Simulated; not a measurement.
# Tl2LaNi2, r2SCAN: a self-consistent calculation at fixed positions

Program: an electronic-structure code (development build), plane waves with its own PAW datasets. The cell is a known structure type with other elements put in, at an estimated volume. It was generated, and needn't be a real material.

## Input

Lengths are in Å, energies in eV and positions fractional. Keys for the starting density, mixing and convergence are left out.

```yaml
crystal:
  lattice:
    - [0.0, 4.362469, 0.0]
    - [4.362469, 0.0, 0.0]
    - [2.181235, 2.181235, -5.030298]
  atoms:
    - { symbol: Tl, position: [0.375, 0.375, 0.25] }
    - { symbol: Tl, position: [0.625, 0.625, 0.75] }
    - { symbol: La, position: [0.0, 0.0, 0.0] }
    - { symbol: Ni, position: [0.75, 0.25, 0.5] }
    - { symbol: Ni, position: [0.25, 0.75, 0.5] }
kpoints:
  mp_grid: { grid: [5, 5, 4], shift: [0.0, 0.0, 0.5] }
magnetization:
  spin_polarized: false
scf:
  occupations: { method: gaussian, width: 0.2405 }
  lower_state_search: "off"
hamiltonian:
  pseudopotentials: { kind: paw }
  xc: r2scan
basis:
  ecutwfc: 500
```

## Result

- Free energy: -40872.0560 eV per cell, -8174.4112 eV per atom (its zero depends on the PAW datasets)
- Energy extrapolated to zero smearing: -40871.9906 eV per cell
- Valence electrons: 73
- k-points at the start of the run: 30
- Spin: not polarised

Electrons near each atom are the smooth valence density's integral over a sphere (radii in Å: Tl 1.40, La 1.40, Ni 1.38). The spheres may overlap, only waves up to 11 Å⁻¹ are summed, and the values aren't ionic charges.

| Atom | Electrons |
|---|---|
| Tl 1 | 11.79 |
| Tl 2 | 11.79 |
| La 3 | 8.20 |
| Ni 4 | 17.77 |
| Ni 5 | 17.77 |

Long-wave Fourier components of the smooth valence density, as its integral over the cell times exp(-iG·r), in electrons:

| h k l | d, Å | Re | Im |
|---|---|---|---|
| 0 0 1 | 5.030 | -25.1 | 0.00 |
| 0 1 1 | 4.002 | -6.70 | 0.00 |
| 1 0 1 | 4.002 | -6.70 | 0.00 |
| 0 1 0 | 4.002 | -6.70 | 0.00 |
| 1 0 0 | 4.002 | -6.70 | 0.00 |
| 1 -1 0 | 3.085 | -9.35 | 0.00 |
| 1 1 1 | 3.085 | -9.34 | 0.00 |
| 0 1 2 | 2.659 | 11.6 | 0.00 |
| 0 1 -1 | 2.659 | 11.6 | 0.00 |
| 1 0 2 | 2.659 | 11.6 | 0.00 |
| 1 0 -1 | 2.659 | 11.6 | 0.00 |
| 1 -1 1 | 2.630 | 28.6 | 0.00 |
| 1 -1 -1 | 2.630 | 28.6 | 0.00 |
| 1 1 2 | 2.630 | 28.5 | 0.00 |

This state isn't known to be the ground state.
